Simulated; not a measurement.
# SmBr3Cs, PBE +U with spin-orbit coupling: a self-consistent calculation at fixed positions

Program: an electronic-structure code (development build), plane waves with its own PAW datasets. The cell is a known structure type with other elements put in, at an estimated volume. It was generated, and needn't be a real material.

## Input

Lengths are in Å, energies in eV and positions fractional. Keys for the starting density, mixing and convergence are left out.

```yaml
crystal:
  lattice:
    - [6.11954839, 0.0, 0.0]
    - [0.0, 6.11954839, 0.0]
    - [0.0, 0.0, 6.11954839]
  atoms:
    - { symbol: Sm, position: [0.0, 0.0, 0.0] }
    - { symbol: Br, position: [0.5, 0.0, 0.0] }
    - { symbol: Br, position: [0.0, 0.5, 0.0] }
    - { symbol: Br, position: [0.0, 0.0, 0.5] }
    - { symbol: Cs, position: [0.5, 0.5, 0.5] }
kpoints:
  mp_grid: { grid: [3, 3, 3], shift: [0.5, 0.5, 0.5] }
magnetization:
  noncollinear: true
  spin_orbit: true
scf:
  occupations: { method: fermi_dirac }
hamiltonian:
  pseudopotentials: { kind: paw_fr }
  xc: pbe
  hubbard:
    projectors: all-electron-ortho-atomic
    sites: [{ species: Sm, l: f, u_eff: 6.51 }]
    double_counting: amf
basis:
  ecutwfc: 420
```

## Result

- Free energy: -22294.9577 eV per cell, -4458.9915 eV per atom (its zero depends on the PAW datasets)
- Energy extrapolated to zero smearing: -22294.9577 eV per cell
- Valence electrons: 46
- k-points at the start of the run: 4
- Spin: spinor wavefunctions, with every site's spin moment under 0.01 μB

Electrons near each atom are the smooth valence density's integral over a sphere (radii in Å: Sm 1.40, Br 1.40, Cs 1.40). The spheres may overlap, only waves up to 11 Å⁻¹ are summed, and the values aren't ionic charges.

| Atom | Electrons |
|---|---|
| Sm 1 | 13.74 |
| Br 2 | 6.09 |
| Br 3 | 6.09 |
| Br 4 | 6.09 |
| Cs 5 | 6.66 |

Eigenvalues of the Hubbard occupation matrices (spin and orbital together):

- Sm 1 4f: 0.00 0.00 0.00 0.00 0.00 0.00 0.00 0.00 1.00 1.00 1.00 1.00 1.00 1.00

Long-wave Fourier components of the smooth valence density, as its integral over the cell times exp(-iG·r), in electrons:

| h k l | d, Å | Re | Im |
|---|---|---|---|
| 0 0 1 | 6.120 | 12.5 | 0.00 |
| 0 1 0 | 6.120 | 12.5 | 0.00 |
| 1 0 0 | 6.120 | 12.5 | 0.00 |
| 0 1 1 | 4.327 | 11.8 | 0.00 |
| 0 1 -1 | 4.327 | 11.8 | 0.00 |
| 1 0 1 | 4.327 | 11.8 | 0.00 |
| 1 0 -1 | 4.327 | 11.8 | 0.00 |
| 1 1 0 | 4.327 | 11.8 | 0.00 |
| 1 -1 0 | 4.327 | 11.8 | 0.00 |
| 1 1 1 | 3.533 | -5.12 | 0.00 |
| 1 1 -1 | 3.533 | -5.12 | 0.00 |
| 1 -1 1 | 3.533 | -5.12 | 0.00 |
| 1 -1 -1 | 3.533 | -5.12 | 0.00 |
| 0 0 2 | 3.060 | 21.2 | 0.00 |

A later search on this cell and these settings reached a state 293 meV per atom lower, so the state above isn't the ground state. An open f shell has many self-consistent states, and a run often ends in a higher one.
